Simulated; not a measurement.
# Tl8Ti4, PBE +U: a self-consistent calculation at fixed positions

Program: an electronic-structure code (development build), plane waves with its own PAW datasets. The cell is a known structure type with other elements put in, then strained and with its atoms displaced. It was generated, and needn't be a real material.

## Input

Lengths are in Å, energies in eV and positions fractional. Keys for the starting density, mixing and convergence are left out.

```yaml
crystal:
  lattice:
    - [-5.651997, 0.000504, -0.001867]
    - [2.829154, 0.003564, 9.55596]
    - [2.825547, 5.055423, 0.002954]
  atoms:
    - { symbol: Tl, position: [0.034737, 0.099315, 0.248139] }
    - { symbol: Tl, position: [0.168412, 0.407813, 0.240152] }
    - { symbol: Tl, position: [0.965172, 0.907093, 0.769768] }
    - { symbol: Tl, position: [0.78013, 0.593434, 0.768937] }
    - { symbol: Tl, position: [0.442515, 0.242397, 0.911297] }
    - { symbol: Tl, position: [0.820933, 0.252662, 0.604262] }
    - { symbol: Tl, position: [0.571724, 0.753795, 0.090515] }
    - { symbol: Tl, position: [0.231287, 0.764886, 0.453451] }
    - { symbol: Ti, position: [0.494534, 0.971635, 0.251531] }
    - { symbol: Ti, position: [0.757732, 0.491982, 0.244395] }
    - { symbol: Ti, position: [0.515045, 0.026977, 0.744478] }
    - { symbol: Ti, position: [0.218055, 0.500957, 0.744377] }
kpoints:
  mp_grid: { grid: [4, 2, 4], shift: [0.0, 0.5, 0.0] }
magnetization:
  spin_polarized: false
scf:
  occupations: { method: fermi_dirac }
  lower_state_search: "off"
hamiltonian:
  pseudopotentials: { kind: paw }
  xc: pbe
  hubbard:
    projectors: all-electron-ortho-atomic
    sites: [{ species: Ti, l: d, u: 2.64, j: 0.68 }]
basis:
  ecutwfc: 420
```

## Result

- Free energy: -101540.3270 eV per cell, -8461.6939 eV per atom (its zero depends on the PAW datasets)
- Energy extrapolated to zero smearing: -101540.0871 eV per cell
- Valence electrons: 152
- k-points at the start of the run: 16
- Spin: not polarised

Electrons near each atom are the smooth valence density's integral over a sphere (radii in Å: Tl 1.40, Ti 1.40). The spheres may overlap, only waves up to 11 Å⁻¹ are summed, and the values aren't ionic charges.

| Atom | Electrons |
|---|---|
| Tl 1 | 11.38 |
| Tl 2 | 11.41 |
| Tl 3 | 11.38 |
| Tl 4 | 11.38 |
| Tl 5 | 11.42 |
| Tl 6 | 11.46 |
| Tl 7 | 11.41 |
| Tl 8 | 11.44 |
| Ti 9 | 10.81 |
| Ti 10 | 10.79 |
| Ti 11 | 10.84 |
| Ti 12 | 10.80 |

Eigenvalues of the Hubbard occupation matrices (for one spin):

- Ti 9 3d: 0.19 0.22 0.34 0.34 0.35
- Ti 10 3d: 0.17 0.25 0.29 0.35 0.39
- Ti 11 3d: 0.19 0.24 0.33 0.34 0.36
- Ti 12 3d: 0.17 0.25 0.28 0.34 0.41

Long-wave Fourier components of the smooth valence density, as its integral over the cell times exp(-iG·r), in electrons:

| h k l | d, Å | Re | Im |
|---|---|---|---|
| 0 1 0 | 9.555 | 1.18 | -0.77 |
| 0 0 1 | 5.056 | 2.13 | 3.04 |
| 1 -1 -1 | 4.778 | 8.45 | -2.04 |
| 0 2 0 | 4.777 | 12.7 | 2.36 |
| 1 -1 0 | 4.777 | -10.7 | 3.26 |
| 1 0 0 | 4.777 | -3.48 | 1.75 |
| 1 0 -1 | 4.776 | -8.77 | 3.91 |
| 0 1 1 | 4.470 | -0.66 | -0.66 |
| 0 1 -1 | 4.467 | -1.12 | -0.69 |
| 1 -2 -1 | 3.902 | -9.92 | -0.20 |
| 1 -2 0 | 3.901 | -6.13 | -1.82 |
| 1 1 0 | 3.900 | -11.5 | -5.59 |
| 1 1 -1 | 3.898 | 9.05 | -0.17 |
| 0 2 1 | 3.474 | 8.07 | -3.40 |

This state isn't known to be the ground state.
